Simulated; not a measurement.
# Br4Zn8N4, r2SCAN: a self-consistent calculation at fixed positions

Program: an electronic-structure code (development build), plane waves with its own PAW datasets. The cell is a slab in vacuum. It was generated, and needn't be a real material.

## Input

Lengths are in Å, energies in eV and positions fractional. Keys for the starting density, mixing and convergence are left out.

```yaml
crystal:
  lattice:
    - [6.113544, 0.0, 0.0]
    - [0.002721, -5.963842, 0.0]
    - [0.0, 0.0, 19.631438]
  atoms:
    - { symbol: Br, position: [0.433706, 0.35873, 0.048309] }
    - { symbol: Br, position: [0.53411, 0.874374, 0.138681] }
    - { symbol: Br, position: [0.071837, 0.869813, 0.234678] }
    - { symbol: Br, position: [0.925819, 0.38492, 0.326607] }
    - { symbol: Zn, position: [0.659397, 0.310297, 0.165266] }
    - { symbol: Zn, position: [0.400263, 0.834062, 0.017779] }
    - { symbol: Zn, position: [0.881149, 0.888612, 0.350251] }
    - { symbol: Zn, position: [0.105714, 0.341703, 0.218782] }
    - { symbol: Zn, position: [0.488451, 0.657933, 0.274019] }
    - { symbol: Zn, position: [0.531008, 0.147137, 0.30109] }
    - { symbol: Zn, position: [0.004666, 0.206615, 0.086806] }
    - { symbol: Zn, position: [0.980009, 0.655244, 0.088499] }
    - { symbol: "N", position: [0.454862, 0.390579, 0.24625] }
    - { symbol: "N", position: [0.575205, 0.878809, 0.338714] }
    - { symbol: "N", position: [0.04385, 0.894453, 0.043669] }
    - { symbol: "N", position: [0.906916, 0.353526, 0.141652] }
kpoints:
  mp_grid: { grid: [3, 3, 1], shift: [0.5, 0.0, 0.0] }
magnetization:
  spin_polarized: false
scf:
  occupations: { method: fermi_dirac }
  lower_state_search: "off"
hamiltonian:
  pseudopotentials: { kind: paw }
  xc: r2scan
basis:
  ecutwfc: 500
```

## Result

- Free energy: -39313.2634 eV per cell, -2457.0790 eV per atom (its zero depends on the PAW datasets)
- Energy extrapolated to zero smearing: -39313.2585 eV per cell
- Valence electrons: 144
- k-points at the start of the run: 5
- Spin: not polarised

Electrons near each atom are the smooth valence density's integral over a sphere (radii in Å: Br 1.40, Zn 1.40, N 1.02). The spheres may overlap, only waves up to 11 Å⁻¹ are summed, and the values aren't ionic charges.

| Atom | Electrons |
|---|---|
| Br 1 | 6.08 |
| Br 2 | 6.13 |
| Br 3 | 6.12 |
| Br 4 | 6.14 |
| Zn 5 | 12.23 |
| Zn 6 | 10.80 |
| Zn 7 | 11.20 |
| Zn 8 | 11.38 |
| Zn 9 | 12.08 |
| Zn 10 | 11.95 |
| Zn 11 | 12.56 |
| Zn 12 | 11.73 |
| N 13 | 5.03 |
| N 14 | 4.91 |
| N 15 | 4.77 |
| N 16 | 5.56 |

Long-wave Fourier components of the smooth valence density, as its integral over the cell times exp(-iG·r), in electrons:

| h k l | d, Å | Re | Im |
|---|---|---|---|
| 0 0 1 | 19.631 | 41.7 | -103 |
| 0 0 2 | 9.816 | -28.0 | -25.4 |
| 0 0 3 | 6.544 | 21.7 | -6.47 |
| 1 0 0 | 6.114 | 1.05 | 6.85 |
| 0 1 0 | 5.964 | 1.92 | -4.39 |
| 1 0 1 | 5.837 | 17.8 | -9.42 |
| 1 0 -1 | 5.837 | -2.85 | -11.3 |
| 0 1 1 | 5.706 | -15.2 | 0.71 |
| 0 1 -1 | 5.706 | 5.46 | -5.56 |
| 1 0 2 | 5.189 | 5.25 | -24.6 |
| 1 0 -2 | 5.189 | 16.3 | 6.30 |
| 0 1 2 | 5.097 | -4.93 | 30.5 |
| 0 1 -2 | 5.097 | 24.8 | 0.88 |
| 0 0 4 | 4.908 | 1.58 | -37.7 |

This state isn't known to be the ground state.
